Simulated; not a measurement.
# Tl2Os2S4, r2SCAN: a self-consistent calculation at fixed positions

Program: an electronic-structure code (development build), plane waves with its own PAW datasets. The cell is a known structure type with other elements put in, at an estimated volume. It was generated, and needn't be a real material.

## Input

Lengths are in Å, energies in eV and positions fractional. Keys for the starting density, mixing and convergence are left out.

```yaml
crystal:
  lattice:
    - [0.0, 5.373528, 0.0]
    - [5.898761, -2.686764, 0.0]
    - [2.770902, 2.686764, -6.161205]
  atoms:
    - { symbol: Tl, position: [0.034, 0.709, 0.641] }
    - { symbol: Tl, position: [0.966, 0.291, 0.359] }
    - { symbol: Os, position: [0.254, 0.0, 0.0] }
    - { symbol: Os, position: [0.746, 0.0, 0.0] }
    - { symbol: S, position: [0.259, 0.219, 0.701] }
    - { symbol: S, position: [0.741, 0.781, 0.299] }
    - { symbol: S, position: [0.416, 0.74, 0.908] }
    - { symbol: S, position: [0.584, 0.26, 0.092] }
kpoints:
  mp_grid: { grid: [4, 4, 3], shift: [0.5, 0.0, 0.5] }
magnetization:
  spin_polarized: false
scf:
  occupations: { method: fermi_dirac, width: 0.0288 }
  lower_state_search: "off"
hamiltonian:
  pseudopotentials: { kind: paw }
  xc: r2scan
basis:
  ecutwfc: 500
```

## Result

- Free energy: -49337.0901 eV per cell, -6167.1363 eV per atom (its zero depends on the PAW datasets)
- Energy extrapolated to zero smearing: -49337.0857 eV per cell
- Valence electrons: 82
- k-points at the start of the run: 24
- Spin: not polarised

Electrons near each atom are the smooth valence density's integral over a sphere (radii in Å: Tl 1.40, Os 1.40, S 1.32). The spheres may overlap, only waves up to 11 Å⁻¹ are summed, and the values aren't ionic charges.

| Atom | Electrons |
|---|---|
| Tl 1 | 11.14 |
| Tl 2 | 11.14 |
| Os 3 | 15.09 |
| Os 4 | 15.09 |
| S 5 | 5.40 |
| S 6 | 5.40 |
| S 7 | 5.48 |
| S 8 | 5.48 |

Long-wave Fourier components of the smooth valence density, as its integral over the cell times exp(-iG·r), in electrons:

| h k l | d, Å | Re | Im |
|---|---|---|---|
| 0 0 1 | 6.161 | 19.1 | 0.00 |
| 0 1 0 | 5.380 | 22.3 | 0.00 |
| 0 1 1 | 5.260 | 16.6 | 0.00 |
| 1 0 1 | 4.785 | -5.01 | 0.00 |
| 1 -1 0 | 4.785 | -5.00 | 0.00 |
| 1 0 0 | 4.224 | 9.97 | 0.00 |
| 1 -1 1 | 4.224 | 9.96 | 0.00 |
| 1 0 2 | 3.451 | -9.52 | 0.00 |
| 1 -1 -1 | 3.451 | -9.53 | 0.00 |
| 0 1 -1 | 3.417 | 31.3 | 0.00 |
| 0 1 2 | 3.325 | 25.1 | 0.00 |
| 1 1 1 | 3.156 | -3.74 | 0.00 |
| 1 -2 0 | 3.156 | -3.73 | 0.00 |
| 0 0 2 | 3.081 | 13.5 | 0.00 |

This state isn't known to be the ground state.
